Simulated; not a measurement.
# Na4Fe2Cr8, r2SCAN: a self-consistent calculation at fixed positions

Program: an electronic-structure code (development build), plane waves with its own PAW datasets. The cell is a known structure type with other elements put in, at an estimated volume. It was generated, and needn't be a real material.

## Input

Lengths are in Å, energies in eV and positions fractional. Keys for the starting density, mixing and convergence are left out.

```yaml
crystal:
  lattice:
    - [0.0, 5.533919, 0.0]
    - [7.85024, -2.766959, 0.0]
    - [0.377161, 0.0, -5.483033]
  atoms:
    - { symbol: Na, position: [0.1994, 0.5962, 0.1999] }
    - { symbol: Na, position: [0.6032, 0.4038, 0.3001] }
    - { symbol: Na, position: [0.8006, 0.4038, 0.8001] }
    - { symbol: Na, position: [0.3968, 0.5962, 0.6999] }
    - { symbol: Fe, position: [0.7786, 0.0, 0.75] }
    - { symbol: Fe, position: [0.2214, 0.0, 0.25] }
    - { symbol: Cr, position: [0.21534, 0.8451, 0.77201] }
    - { symbol: Cr, position: [0.37024, 0.1549, 0.72799] }
    - { symbol: Cr, position: [0.78466, 0.1549, 0.22799] }
    - { symbol: Cr, position: [0.62976, 0.8451, 0.27201] }
    - { symbol: Cr, position: [0.82875, 0.69582, 0.01422] }
    - { symbol: Cr, position: [0.13293, 0.30418, 0.48578] }
    - { symbol: Cr, position: [0.17125, 0.30418, 0.98578] }
    - { symbol: Cr, position: [0.86707, 0.69582, 0.51422] }
kpoints:
  mp_grid: { grid: [4, 3, 4], shift: [0.5, 0.0, 0.5] }
magnetization:
  spin_polarized: false
scf:
  occupations: { method: fermi_dirac }
  lower_state_search: "off"
hamiltonian:
  pseudopotentials: { kind: paw }
  xc: r2scan
basis:
  ecutwfc: 500
```

## Result

- Free energy: -41960.0471 eV per cell, -2997.1462 eV per atom (its zero depends on the PAW datasets)
- Energy extrapolated to zero smearing: -41959.6088 eV per cell
- Valence electrons: 180
- k-points at the start of the run: 24
- Spin: not polarised

Electrons near each atom are the smooth valence density's integral over a sphere (radii in Å: Na 1.40, Fe 1.40, Cr 1.40). The spheres may overlap, only waves up to 11 Å⁻¹ are summed, and the values aren't ionic charges.

| Atom | Electrons |
|---|---|
| Na 1 | 8.64 |
| Na 2 | 8.64 |
| Na 3 | 8.64 |
| Na 4 | 8.64 |
| Fe 5 | 15.10 |
| Fe 6 | 15.10 |
| Cr 7 | 13.22 |
| Cr 8 | 13.22 |
| Cr 9 | 13.22 |
| Cr 10 | 13.22 |
| Cr 11 | 13.28 |
| Cr 12 | 13.28 |
| Cr 13 | 13.28 |
| Cr 14 | 13.28 |

Long-wave Fourier components of the smooth valence density, as its integral over the cell times exp(-iG·r), in electrons:

| h k l | d, Å | Re | Im |
|---|---|---|---|
| 0 1 0 | 7.832 | 14.5 | 0.00 |
| 1 0 0 | 5.218 | 13.9 | 0.00 |
| 1 -1 0 | 5.218 | 13.9 | 0.00 |
| 0 2 0 | 3.916 | -13.5 | 0.00 |
| 1 0 1 | 3.824 | 9.96 | 0.00 |
| 1 -1 -1 | 3.824 | -9.96 | 0.00 |
| 1 1 0 | 3.798 | -19.2 | 0.00 |
| 1 -2 0 | 3.798 | -19.2 | 0.00 |
| 1 0 -1 | 3.737 | -2.89 | 0.00 |
| 1 -1 1 | 3.737 | 2.89 | 0.00 |
| 1 1 1 | 3.198 | -6.86 | 0.00 |
| 1 -2 -1 | 3.198 | 6.86 | 0.00 |
| 1 1 -1 | 3.051 | 8.22 | 0.00 |
| 1 -2 1 | 3.051 | -8.22 | 0.00 |

This state isn't known to be the ground state.
